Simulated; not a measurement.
# Th4S4O4, r2SCAN: a self-consistent calculation at fixed positions

Program: an electronic-structure code (development build), plane waves with its own PAW datasets. The cell is strained, with displaced atoms. It was generated, and needn't be a real material.

## Input

Lengths are in Å, energies in eV and positions fractional. Keys for the starting density, mixing and convergence are left out.

```yaml
crystal:
  lattice:
    - [8.185766, 0.000618, -0.037927]
    - [0.000309, 3.87824, -0.063637]
    - [-0.032325, -0.108476, 6.66295]
  atoms:
    - { symbol: Th, position: [0.187738, 0.260471, 0.193308] }
    - { symbol: Th, position: [0.603335, 0.294081, 0.235472] }
    - { symbol: Th, position: [0.365402, 0.784498, 0.81711] }
    - { symbol: Th, position: [0.912285, 0.729986, 0.769169] }
    - { symbol: S, position: [0.129944, 0.247621, 0.613228] }
    - { symbol: S, position: [0.624651, 0.257201, 0.618745] }
    - { symbol: S, position: [0.390977, 0.796869, 0.35904] }
    - { symbol: S, position: [0.870819, 0.788051, 0.365891] }
    - { symbol: O, position: [0.37971, 0.252798, 0.989197] }
    - { symbol: O, position: [0.865699, 0.197066, 0.992397] }
    - { symbol: O, position: [0.162863, 0.723019, 0.004631] }
    - { symbol: O, position: [0.630369, 0.727166, 0.99957] }
kpoints:
  mp_grid: { grid: [3, 5, 3], shift: [0.5, 0.0, 0.5] }
magnetization:
  spin_polarized: false
scf:
  occupations: { method: cold, width: 0.0233 }
  lower_state_search: "off"
hamiltonian:
  pseudopotentials: { kind: paw }
  xc: r2scan
basis:
  ecutwfc: 500
```

## Result

- Free energy: -58899.4818 eV per cell, -4908.2902 eV per atom (its zero depends on the PAW datasets)
- Energy extrapolated to zero smearing: -58899.4818 eV per cell
- Valence electrons: 96
- k-points at the start of the run: 23
- Spin: not polarised

Electrons near each atom are the smooth valence density's integral over a sphere (radii in Å: Th 1.40, S 1.32, O 0.95). The spheres may overlap, only waves up to 11 Å⁻¹ are summed, and the values aren't ionic charges.

| Atom | Electrons |
|---|---|
| Th 1 | 8.78 |
| Th 2 | 8.62 |
| Th 3 | 8.79 |
| Th 4 | 8.49 |
| S 5 | 5.55 |
| S 6 | 5.51 |
| S 7 | 5.69 |
| S 8 | 5.42 |
| O 9 | 5.98 |
| O 10 | 5.63 |
| O 11 | 5.91 |
| O 12 | 5.67 |

Long-wave Fourier components of the smooth valence density, as its integral over the cell times exp(-iG·r), in electrons:

| h k l | d, Å | Re | Im |
|---|---|---|---|
| 1 0 0 | 8.185 | -4.17 | -5.16 |
| 0 0 1 | 6.660 | 17.4 | -0.74 |
| 1 0 -1 | 5.190 | -1.35 | -9.73 |
| 1 0 1 | 5.142 | -2.55 | 0.75 |
| 2 0 0 | 4.093 | -3.36 | 1.82 |
| 0 1 0 | 3.877 | 0.42 | -0.08 |
| 1 -1 0 | 3.504 | 1.21 | -2.82 |
| 1 1 0 | 3.503 | 0.50 | 1.99 |
| 2 0 -1 | 3.502 | 3.98 | -1.11 |
| 2 0 1 | 3.472 | -12.2 | 5.33 |
| 0 1 -1 | 3.399 | 7.37 | 0.72 |
| 0 0 2 | 3.330 | 3.32 | 1.51 |
| 0 1 1 | 3.304 | -8.65 | 1.94 |
| 1 1 -1 | 3.144 | 0.98 | -0.51 |

This state isn't known to be the ground state.
